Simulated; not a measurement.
# Rh5Tl2B2, PBE: a self-consistent calculation at fixed positions

Program: an electronic-structure code (development build), plane waves with its own PAW datasets. The cell is a crystal's, with a point defect. It was generated, and needn't be a real material.

## Input

Lengths are in Å, energies in eV and positions fractional. Keys for the starting density, mixing and convergence are left out.

```yaml
crystal:
  lattice:
    - [8.312223, -0.027376, -0.013752]
    - [-0.013688, 4.148868, 0.013591]
    - [-0.006876, 0.013591, 4.151256]
  atoms:
    - { symbol: Rh, position: [0.514776, 0.507265, 0.476521] }
    - { symbol: Rh, position: [0.247338, 0.971023, 0.465089] }
    - { symbol: Rh, position: [0.763903, 0.006948, 0.490626] }
    - { symbol: Rh, position: [0.234964, 0.481391, 0.996183] }
    - { symbol: Rh, position: [0.754391, 0.508767, 0.015309] }
    - { symbol: Tl, position: [0.998619, 0.970875, 0.002873] }
    - { symbol: Tl, position: [0.493161, 0.97657, 0.989963] }
    - { symbol: B, position: [0.241843, 0.485206, 0.496107] }
    - { symbol: B, position: [0.75565, 0.478427, 0.520958] }
kpoints:
  mp_grid: { grid: [2, 4, 4], shift: [0.0, 0.0, 0.5] }
magnetization:
  spin_polarized: false
scf:
  occupations: { method: fermi_dirac }
  lower_state_search: "off"
hamiltonian:
  pseudopotentials: { kind: paw }
  xc: pbe
basis:
  ecutwfc: 420
```

## Result

- Free energy: -55214.6364 eV per cell, -6134.9596 eV per atom (its zero depends on the PAW datasets)
- Energy extrapolated to zero smearing: -55214.5223 eV per cell
- Valence electrons: 117
- k-points at the start of the run: 16
- Spin: not polarised

Electrons near each atom are the smooth valence density's integral over a sphere (radii in Å: Rh 1.40, Tl 1.40, B 1.15). The spheres may overlap, only waves up to 11 Å⁻¹ are summed, and the values aren't ionic charges.

| Atom | Electrons |
|---|---|
| Rh 1 | 16.36 |
| Rh 2 | 16.40 |
| Rh 3 | 16.40 |
| Rh 4 | 16.38 |
| Rh 5 | 16.40 |
| Tl 6 | 11.34 |
| Tl 7 | 11.34 |
| B 8 | 3.15 |
| B 9 | 3.37 |

Long-wave Fourier components of the smooth valence density, as its integral over the cell times exp(-iG·r), in electrons:

| h k l | d, Å | Re | Im |
|---|---|---|---|
| 1 0 0 | 8.312 | -12.0 | 1.09 |
| 2 0 0 | 4.156 | -25.1 | -1.49 |
| 0 0 1 | 4.151 | 1.43 | -5.93 |
| 0 1 0 | 4.149 | 0.69 | 4.13 |
| 1 -1 0 | 3.722 | 11.2 | -0.99 |
| 1 0 -1 | 3.719 | 12.9 | -2.72 |
| 1 0 1 | 3.709 | 11.7 | -0.64 |
| 1 1 0 | 3.702 | 12.7 | -1.84 |
| 2 -1 0 | 2.946 | 5.65 | 3.40 |
| 0 1 1 | 2.944 | -14.7 | -0.40 |
| 2 0 -1 | 2.942 | 5.75 | -2.48 |
| 2 0 1 | 2.932 | 5.31 | 2.10 |
| 2 1 0 | 2.927 | 5.34 | 7.69 |
| 0 1 -1 | 2.925 | -15.7 | 0.41 |

This state isn't known to be the ground state.
